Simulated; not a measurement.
# CoO4H4, r2SCAN: a self-consistent calculation at fixed positions

Program: an electronic-structure code (development build), plane waves with its own PAW datasets. The system is an isolated atom, molecule or cluster in a periodic box.

## Input

Lengths are in Å, energies in eV and positions fractional. Keys for the starting density, mixing and convergence are left out.

```yaml
crystal:
  lattice:
    - [14.1283, 0.0, 0.0]
    - [0.0, 14.809048, 0.0]
    - [0.0, 0.0, 14.432231]
  atoms:
    - { symbol: Co, position: [0.458162576, 0.494549354, 0.512710558] }
    - { symbol: O, position: [0.577478876, 0.517327403, 0.506728961] }
    - { symbol: H, position: [0.616395781, 0.493081062, 0.446075322] }
    - { symbol: O, position: [0.383604219, 0.596680256, 0.529047395] }
    - { symbol: H, position: [0.40849447, 0.634029424, 0.470082561] }
    - { symbol: O, position: [0.443541619, 0.424749644, 0.622450277] }
    - { symbol: H, position: [0.473686073, 0.365970576, 0.624474161] }
    - { symbol: O, position: [0.420460385, 0.42743982, 0.421830636] }
    - { symbol: H, position: [0.471338891, 0.411307954, 0.375525839] }
kpoints:
  mp_grid: { grid: [1, 1, 1], shift: [0.0, 0.0, 0.0] }
magnetization:
  spin_polarized: false
scf:
  occupations: { method: fermi_dirac, width: 0.0121 }
  lower_state_search: "off"
hamiltonian:
  pseudopotentials: { kind: paw }
  xc: r2scan
basis:
  ecutwfc: 500
```

## Result

- Free energy: -7463.2726 eV per cell, -829.2525 eV per atom (its zero depends on the PAW datasets)
- Energy extrapolated to zero smearing: -7463.2642 eV per cell
- Valence electrons: 45
- k-points at the start of the run: 1
- Spin: not polarised

Electrons near each atom are the smooth valence density's integral over a sphere (radii in Å: Co 1.39, O 0.95, H 0.66). The spheres may overlap, only waves up to 11 Å⁻¹ are summed, and the values aren't ionic charges.

| Atom | Electrons |
|---|---|
| Co 1 | 17.89 |
| O 2 | 5.72 |
| H 3 | 0.78 |
| O 4 | 5.66 |
| H 5 | 0.82 |
| O 6 | 5.73 |
| H 7 | 1.04 |
| O 8 | 5.79 |
| H 9 | 0.95 |

Long-wave Fourier components of the smooth valence density, as its integral over the cell times exp(-iG·r), in electrons:

| h k l | d, Å | Re | Im |
|---|---|---|---|
| 0 1 0 | 14.809 | -41.2 | -2.32 |
| 0 0 1 | 14.432 | -41.1 | 3.76 |
| 1 0 0 | 14.128 | -39.8 | -10.8 |
| 0 1 1 | 10.336 | 38.1 | -2.30 |
| 0 1 -1 | 10.336 | 37.6 | 4.25 |
| 1 1 0 | 10.222 | 36.4 | 12.0 |
| 1 -1 0 | 10.222 | 36.9 | 6.42 |
| 1 0 1 | 10.096 | 37.5 | 6.08 |
| 1 0 -1 | 10.096 | 35.3 | 13.1 |
| 1 1 1 | 8.342 | -35.2 | -6.35 |
| 1 1 -1 | 8.342 | -32.5 | -13.0 |
| 1 -1 1 | 8.342 | -34.0 | -3.78 |
| 1 -1 -1 | 8.342 | -32.9 | -9.38 |
| 0 2 0 | 7.404 | 31.5 | 4.44 |

This state isn't known to be the ground state.
